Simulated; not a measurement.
# Cs2Se2O8H, PBE: a self-consistent calculation at fixed positions

Program: an electronic-structure code (development build), plane waves with its own PAW datasets. The cell is a crystal's, with a point defect. It was generated, and needn't be a real material.

## Input

Lengths are in Å, energies in eV and positions fractional. Keys for the starting density, mixing and convergence are left out.

```yaml
crystal:
  lattice:
    - [5.380528, 3.073442, 0.130638]
    - [5.522509, -3.315592, 0.141844]
    - [3.028753, -0.057908, -7.778091]
  atoms:
    - { symbol: Cs, position: [0.980279, 0.010543, 0.983664] }
    - { symbol: Cs, position: [0.797197, 0.805355, 0.586659] }
    - { symbol: Se, position: [0.428291, 0.39314, 0.747082] }
    - { symbol: Se, position: [0.530852, 0.573882, 0.220401] }
    - { symbol: O, position: [0.699716, 0.26969, 0.31416] }
    - { symbol: O, position: [0.720666, 0.330276, 0.709965] }
    - { symbol: O, position: [0.290456, 0.740503, 0.68902] }
    - { symbol: O, position: [0.264838, 0.737171, 0.307473] }
    - { symbol: O, position: [0.370538, 0.384915, 0.977452] }
    - { symbol: O, position: [0.635514, 0.617798, 0.033674] }
    - { symbol: O, position: [0.262457, 0.312335, 0.736674] }
    - { symbol: O, position: [0.715105, 0.718989, 0.277452] }
    - { symbol: H, position: [0.496401, 0.500376, 0.98994] }
kpoints:
  mp_grid: { grid: [4, 3, 3], shift: [0.0, 0.5, 0.0] }
magnetization:
  spin_polarized: false
scf:
  occupations: { method: fermi_dirac, width: 0.0165 }
  lower_state_search: "off"
hamiltonian:
  pseudopotentials: { kind: paw }
  xc: pbe
total_charge: 1
basis:
  ecutwfc: 420
```

## Result

- Free energy: -26822.2780 eV per cell, -2063.2522 eV per atom (its zero depends on the PAW datasets)
- Energy extrapolated to zero smearing: -26822.2584 eV per cell
- Valence electrons: 98
- k-points at the start of the run: 19
- Spin: not polarised

Electrons near each atom are the smooth valence density's integral over a sphere (radii in Å: Cs 1.40, Se 1.40, O 0.95, H 0.66). The spheres may overlap, only waves up to 11 Å⁻¹ are summed, and the values aren't ionic charges.

| Atom | Electrons |
|---|---|
| Cs 1 | 6.68 |
| Cs 2 | 6.66 |
| Se 3 | 18.48 |
| Se 4 | 18.13 |
| O 5 | 5.51 |
| O 6 | 5.74 |
| O 7 | 5.40 |
| O 8 | 5.81 |
| O 9 | 5.57 |
| O 10 | 5.95 |
| O 11 | 6.22 |
| O 12 | 5.31 |
| H 13 | 0.54 |

Long-wave Fourier components of the smooth valence density, as its integral over the cell times exp(-iG·r), in electrons:

| h k l | d, Å | Re | Im |
|---|---|---|---|
| 0 0 1 | 7.851 | 6.23 | 4.73 |
| 0 1 0 | 5.526 | -30.8 | 4.07 |
| 1 0 0 | 5.319 | -31.8 | 3.07 |
| 1 1 1 | 5.170 | -18.3 | -9.89 |
| 1 1 0 | 5.126 | 29.8 | 6.14 |
| 0 1 1 | 4.962 | 17.2 | -4.70 |
| 1 0 1 | 4.819 | 12.5 | -0.27 |
| 0 1 -1 | 4.176 | -26.6 | -4.16 |
| 1 0 -1 | 4.080 | -20.1 | -5.30 |
| 0 0 2 | 3.926 | -31.7 | -6.66 |
| 1 1 2 | 3.801 | -21.2 | -0.11 |
| 1 1 -1 | 3.749 | 25.9 | 2.45 |
| 0 1 2 | 3.515 | 27.8 | 8.25 |
| 1 0 2 | 3.466 | 25.6 | 9.11 |

This state isn't known to be the ground state.
